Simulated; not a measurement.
# Sr3Cr2O8, a composed functional: a self-consistent calculation at fixed positions

Program: an electronic-structure code (development build), plane waves with its own PAW datasets. The cell matches entry 2002131 of the Crystallography Open Database, at 1.039 times its volume per atom.

## Input

Lengths are in Å, energies in eV and positions fractional. Keys for the starting density, mixing and convergence are left out.

```yaml
crystal:
  lattice:
    - [2.816662, 4.878599, 0.0]
    - [-2.816662, 4.878599, 0.0]
    - [0.0, -3.252399, 6.826765]
  atoms:
    - { symbol: Sr, position: [0.0, 0.0, 0.0] }
    - { symbol: Sr, position: [0.203, 0.203, 0.609] }
    - { symbol: Sr, position: [0.797, 0.797, 0.391] }
    - { symbol: Cr, position: [0.405, 0.405, 0.215] }
    - { symbol: Cr, position: [0.595, 0.595, 0.785] }
    - { symbol: O, position: [0.323, 0.323, 0.969] }
    - { symbol: O, position: [0.677, 0.677, 0.031] }
    - { symbol: O, position: [0.733, 0.225, 0.691] }
    - { symbol: O, position: [0.733, 0.733, 0.691] }
    - { symbol: O, position: [0.225, 0.733, 0.691] }
    - { symbol: O, position: [0.267, 0.775, 0.309] }
    - { symbol: O, position: [0.775, 0.267, 0.309] }
    - { symbol: O, position: [0.267, 0.267, 0.309] }
kpoints:
  mp_grid: { grid: [4, 4, 3], shift: [0.0, 0.0, 0.5] }
magnetization:
  spin_polarized: false
scf:
  occupations: { method: fermi_dirac }
  lower_state_search: "off"
hamiltonian:
  pseudopotentials: { kind: paw }
  xc: { exchange: { b88: 0.87, rpbe: 0.13 }, correlation: pbe }
basis:
  ecutwfc: 420
```

## Result

- Free energy: -21999.2790 eV per cell, -1692.2522 eV per atom (its zero depends on the PAW datasets)
- Energy extrapolated to zero smearing: -21999.0982 eV per cell
- Valence electrons: 106
- k-points at the start of the run: 17
- Spin: not polarised

Electrons near each atom are the smooth valence density's integral over a sphere (radii in Å: Sr 1.40, Cr 1.40, O 0.95). The spheres may overlap, only waves up to 11 Å⁻¹ are summed, and the values aren't ionic charges.

| Atom | Electrons |
|---|---|
| Sr 1 | 7.99 |
| Sr 2 | 8.03 |
| Sr 3 | 8.03 |
| Cr 4 | 15.51 |
| Cr 5 | 15.51 |
| O 6 | 5.69 |
| O 7 | 5.69 |
| O 8 | 5.65 |
| O 9 | 5.65 |
| O 10 | 5.65 |
| O 11 | 5.65 |
| O 12 | 5.65 |
| O 13 | 5.65 |

Long-wave Fourier components of the smooth valence density, as its integral over the cell times exp(-iG·r), in electrons:

| h k l | d, Å | Re | Im |
|---|---|---|---|
| 0 0 1 | 6.827 | -0.31 | 0.00 |
| 0 1 0 | 4.746 | -13.4 | 0.00 |
| 1 0 0 | 4.746 | -13.4 | 0.00 |
| 1 1 -1 | 4.746 | -13.4 | 0.00 |
| 0 1 -1 | 4.404 | 7.59 | 0.00 |
| 1 0 -1 | 4.404 | 7.59 | 0.00 |
| 1 1 0 | 4.404 | 7.59 | 0.00 |
| 1 1 -2 | 3.532 | -16.6 | 0.00 |
| 0 1 1 | 3.532 | -16.6 | 0.00 |
| 1 0 1 | 3.532 | -16.6 | 0.00 |
| 0 0 2 | 3.413 | -23.1 | 0.00 |
| 0 1 -2 | 3.137 | 20.4 | 0.00 |
| 1 0 -2 | 3.137 | 20.4 | 0.00 |
| 1 1 1 | 3.137 | 20.4 | 0.00 |

This state isn't known to be the ground state.
